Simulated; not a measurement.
# Ir5Si5B2, r2SCAN: a self-consistent calculation at fixed positions

Program: an electronic-structure code (development build), plane waves with its own PAW datasets. The cell is a crystal's, with a point defect. It was generated, and needn't be a real material.

## Input

Lengths are in Å, energies in eV and positions fractional. Keys for the starting density, mixing and convergence are left out.

```yaml
crystal:
  lattice:
    - [6.12375, 0.002847, -0.025024]
    - [-3.05941, 5.352134, 0.023056]
    - [-0.021235, 0.010332, 5.214299]
  atoms:
    - { symbol: Ir, position: [0.254129, 0.007926, 0.266048] }
    - { symbol: Ir, position: [0.719388, 0.724644, 0.748424] }
    - { symbol: Ir, position: [0.002154, 0.258497, 0.233745] }
    - { symbol: Ir, position: [0.742283, 0.763456, 0.240023] }
    - { symbol: Ir, position: [0.99187, 0.263647, 0.757844] }
    - { symbol: Si, position: [0.301045, 0.652158, 0.534597] }
    - { symbol: Si, position: [0.650926, 0.345244, 0.521692] }
    - { symbol: Si, position: [0.018538, 0.618939, 0.031835] }
    - { symbol: Si, position: [0.630227, 0.964344, 0.000173] }
    - { symbol: Si, position: [0.352301, 0.376883, 0.993119] }
    - { symbol: B, position: [0.994696, 0.010716, 0.046428] }
    - { symbol: B, position: [0.025641, 0.030936, 0.517231] }
kpoints:
  mp_grid: { grid: [4, 4, 4], shift: [0.0, 0.0, 0.0] }
magnetization:
  spin_polarized: false
scf:
  occupations: { method: fermi_dirac }
  lower_state_search: "off"
hamiltonian:
  pseudopotentials: { kind: paw }
  xc: r2scan
basis:
  ecutwfc: 500
```

## Result

- Free energy: -63250.0137 eV per cell, -5270.8345 eV per atom (its zero depends on the PAW datasets)
- Energy extrapolated to zero smearing: -63249.9579 eV per cell
- Valence electrons: 111
- k-points at the start of the run: 36
- Spin: not polarised

Electrons near each atom are the smooth valence density's integral over a sphere (radii in Å: Ir 1.40, Si 1.40, B 1.15). The spheres may overlap, only waves up to 11 Å⁻¹ are summed, and the values aren't ionic charges.

| Atom | Electrons |
|---|---|
| Ir 1 | 16.56 |
| Ir 2 | 16.52 |
| Ir 3 | 17.09 |
| Ir 4 | 16.93 |
| Ir 5 | 16.77 |
| Si 6 | 3.21 |
| Si 7 | 3.19 |
| Si 8 | 3.61 |
| Si 9 | 4.56 |
| Si 10 | 3.94 |
| B 11 | 4.59 |
| B 12 | 3.50 |

Long-wave Fourier components of the smooth valence density, as its integral over the cell times exp(-iG·r), in electrons:

| h k l | d, Å | Re | Im |
|---|---|---|---|
| 0 1 0 | 5.354 | 11.6 | -0.96 |
| 1 0 0 | 5.318 | 26.0 | 13.3 |
| 1 -1 0 | 5.314 | 27.4 | 17.4 |
| 0 0 1 | 5.214 | 4.01 | -13.8 |
| 0 1 1 | 3.743 | -0.45 | -16.2 |
| 1 -1 -1 | 3.739 | 12.3 | 5.82 |
| 1 0 -1 | 3.733 | 15.0 | 4.47 |
| 0 1 -1 | 3.728 | 0.16 | 15.1 |
| 1 0 1 | 3.714 | -9.38 | -0.14 |
| 1 -1 1 | 3.705 | -9.30 | 2.68 |
| 1 1 0 | 3.085 | -18.7 | -31.5 |
| 1 -2 0 | 3.082 | -14.6 | -29.9 |
| 2 -1 0 | 3.062 | -13.4 | 38.1 |
| 0 2 0 | 2.677 | -23.3 | 0.15 |

This state isn't known to be the ground state.
